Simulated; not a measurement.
# Cr2O2S4Nd2, a composed functional: a self-consistent calculation at fixed positions

Program: an electronic-structure code (development build), plane waves with its own PAW datasets. The cell is strained, with displaced atoms. It was generated, and needn't be a real material.

## Input

Lengths are in Å, energies in eV and positions fractional. Keys for the starting density, mixing and convergence are left out.

```yaml
crystal:
  lattice:
    - [-0.044647, 0.075266, 3.714829]
    - [-0.036835, -7.907907, -0.162146]
    - [5.559696, 0.083798, 1.787889]
  atoms:
    - { symbol: Cr, position: [0.500301, 0.493431, 0.97473] }
    - { symbol: Cr, position: [0.97197, 0.009182, 0.0011] }
    - { symbol: O, position: [0.847158, 0.935957, 0.329101] }
    - { symbol: O, position: [0.157951, 0.068968, 0.667188] }
    - { symbol: S, position: [0.544191, 0.81377, 0.914874] }
    - { symbol: S, position: [0.452609, 0.189416, 0.0691] }
    - { symbol: Nd, position: [0.279106, 0.789622, 0.464925] }
    - { symbol: Nd, position: [0.712158, 0.21167, 0.530987] }
    - { symbol: S, position: [0.850408, 0.512991, 0.272635] }
    - { symbol: S, position: [0.165417, 0.468409, 0.727741] }
kpoints:
  mp_grid: { grid: [5, 3, 3], shift: [0.0, 0.0, 0.5] }
magnetization:
  spin_polarized: false
scf:
  occupations: { method: methfessel_paxton, width: 0.0686 }
  lower_state_search: "off"
hamiltonian:
  pseudopotentials: { kind: paw }
  xc:
    exchange: { pbe: { weight: 1.0, kappa: 0.683, mu: 0.1121 } }
    correlation: lda
basis:
  ecutwfc: 420
```

## Result

- Free energy: -26013.3996 eV per cell, -2601.3400 eV per atom (its zero depends on the PAW datasets)
- Energy extrapolated to zero smearing: -26013.3983 eV per cell
- Valence electrons: 92
- k-points at the start of the run: 23
- Spin: not polarised

Electrons near each atom are the smooth valence density's integral over a sphere (radii in Å: Cr 1.40, O 0.95, S 1.32, Nd 1.40). The spheres may overlap, only waves up to 11 Å⁻¹ are summed, and the values aren't ionic charges.

| Atom | Electrons |
|---|---|
| Cr 1 | 13.50 |
| Cr 2 | 13.90 |
| O 3 | 5.71 |
| O 4 | 5.72 |
| S 5 | 5.41 |
| S 6 | 5.46 |
| Nd 7 | 11.54 |
| Nd 8 | 11.60 |
| S 9 | 5.38 |
| S 10 | 5.50 |

Long-wave Fourier components of the smooth valence density, as its integral over the cell times exp(-iG·r), in electrons:

| h k l | d, Å | Re | Im |
|---|---|---|---|
| 0 1 0 | 7.902 | 9.94 | -2.15 |
| 0 0 1 | 5.580 | 4.80 | 1.94 |
| 0 1 -1 | 4.588 | -10.4 | 0.74 |
| 0 1 1 | 4.529 | 0.08 | -2.88 |
| 0 2 0 | 3.951 | 15.0 | 0.54 |
| 1 0 0 | 3.549 | -0.72 | 1.45 |
| 1 0 1 | 3.496 | 2.94 | -0.60 |
| 1 -1 0 | 3.280 | 9.76 | 1.65 |
| 1 -1 1 | 3.249 | 25.4 | 4.35 |
| 0 2 -1 | 3.246 | 20.5 | -1.44 |
| 0 2 1 | 3.204 | 27.6 | 0.68 |
| 1 1 0 | 3.196 | 26.1 | 1.77 |
| 1 1 1 | 3.148 | 7.86 | 2.32 |
| 0 0 2 | 2.790 | 22.0 | 3.14 |

This state isn't known to be the ground state.
